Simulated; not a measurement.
# Sb2Au2F4Pb4, a composed functional: a self-consistent calculation at fixed positions

Program: an electronic-structure code (development build), plane waves with its own PAW datasets. The cell is a known structure type with other elements put in, then strained and with its atoms displaced. It was generated, and needn't be a real material.

## Input

Lengths are in Å, energies in eV and positions fractional. Keys for the starting density, mixing and convergence are left out.

```yaml
crystal:
  lattice:
    - [0.013011, 5.88717, 0.009366]
    - [7.079559, -2.927962, -0.024825]
    - [1.58954, -0.006616, -6.37523]
  atoms:
    - { symbol: Sb, position: [0.188174, 0.011176, 0.735189] }
    - { symbol: Sb, position: [0.833428, 0.001068, 0.260472] }
    - { symbol: Au, position: [0.502215, 0.507887, 0.003316] }
    - { symbol: Au, position: [0.997658, 0.487772, 0.49169] }
    - { symbol: F, position: [0.736038, 0.392269, 0.808274] }
    - { symbol: F, position: [0.340306, 0.610932, 0.652898] }
    - { symbol: F, position: [0.264467, 0.606438, 0.157295] }
    - { symbol: F, position: [0.672064, 0.400558, 0.351782] }
    - { symbol: Pb, position: [0.188146, 0.192813, 0.036036] }
    - { symbol: Pb, position: [0.997147, 0.816488, 0.507223] }
    - { symbol: Pb, position: [0.786009, 0.791639, 0.985224] }
    - { symbol: Pb, position: [0.02573, 0.197498, 0.505772] }
kpoints:
  mp_grid: { grid: [4, 3, 3], shift: [0.0, 0.5, 0.5] }
magnetization:
  spin_polarized: false
scf:
  occupations: { method: fermi_dirac }
  lower_state_search: "off"
hamiltonian:
  pseudopotentials: { kind: paw }
  xc: { exchange: rpw86, correlation: pbe }
basis:
  ecutwfc: 420
```

## Result

- Free energy: -90724.2224 eV per cell, -7560.3519 eV per atom (its zero depends on the PAW datasets)
- Energy extrapolated to zero smearing: -90724.1356 eV per cell
- Valence electrons: 152
- k-points at the start of the run: 19
- Spin: not polarised

Electrons near each atom are the smooth valence density's integral over a sphere (radii in Å: Sb 1.40, Au 1.40, F 0.96, Pb 1.40). The spheres may overlap, only waves up to 11 Å⁻¹ are summed, and the values aren't ionic charges.

| Atom | Electrons |
|---|---|
| Sb 1 | 13.90 |
| Sb 2 | 13.98 |
| Au 3 | 18.34 |
| Au 4 | 18.13 |
| F 5 | 6.61 |
| F 6 | 6.60 |
| F 7 | 6.63 |
| F 8 | 6.65 |
| Pb 9 | 12.59 |
| Pb 10 | 12.67 |
| Pb 11 | 12.68 |
| Pb 12 | 12.86 |

Long-wave Fourier components of the smooth valence density, as its integral over the cell times exp(-iG·r), in electrons:

| h k l | d, Å | Re | Im |
|---|---|---|---|
| 0 1 0 | 6.871 | -12.9 | -1.19 |
| 0 0 1 | 6.371 | -4.10 | -1.03 |
| 1 0 0 | 5.421 | 31.9 | -1.08 |
| 1 -1 0 | 5.402 | 34.8 | 1.71 |
| 0 1 1 | 5.373 | -4.03 | 4.10 |
| 1 -1 -1 | 4.338 | 17.8 | 3.37 |
| 1 0 1 | 4.334 | -26.0 | -1.14 |
| 0 1 -1 | 4.188 | -0.14 | 2.90 |
| 1 0 -1 | 3.950 | -53.2 | 2.93 |
| 1 -1 1 | 3.932 | 53.6 | 0.40 |
| 1 1 0 | 3.624 | 18.7 | -6.26 |
| 1 -2 0 | 3.606 | 23.8 | -3.02 |
| 1 1 1 | 3.447 | 24.5 | 1.09 |
| 1 -2 -1 | 3.438 | -33.0 | 0.46 |

This state isn't known to be the ground state.
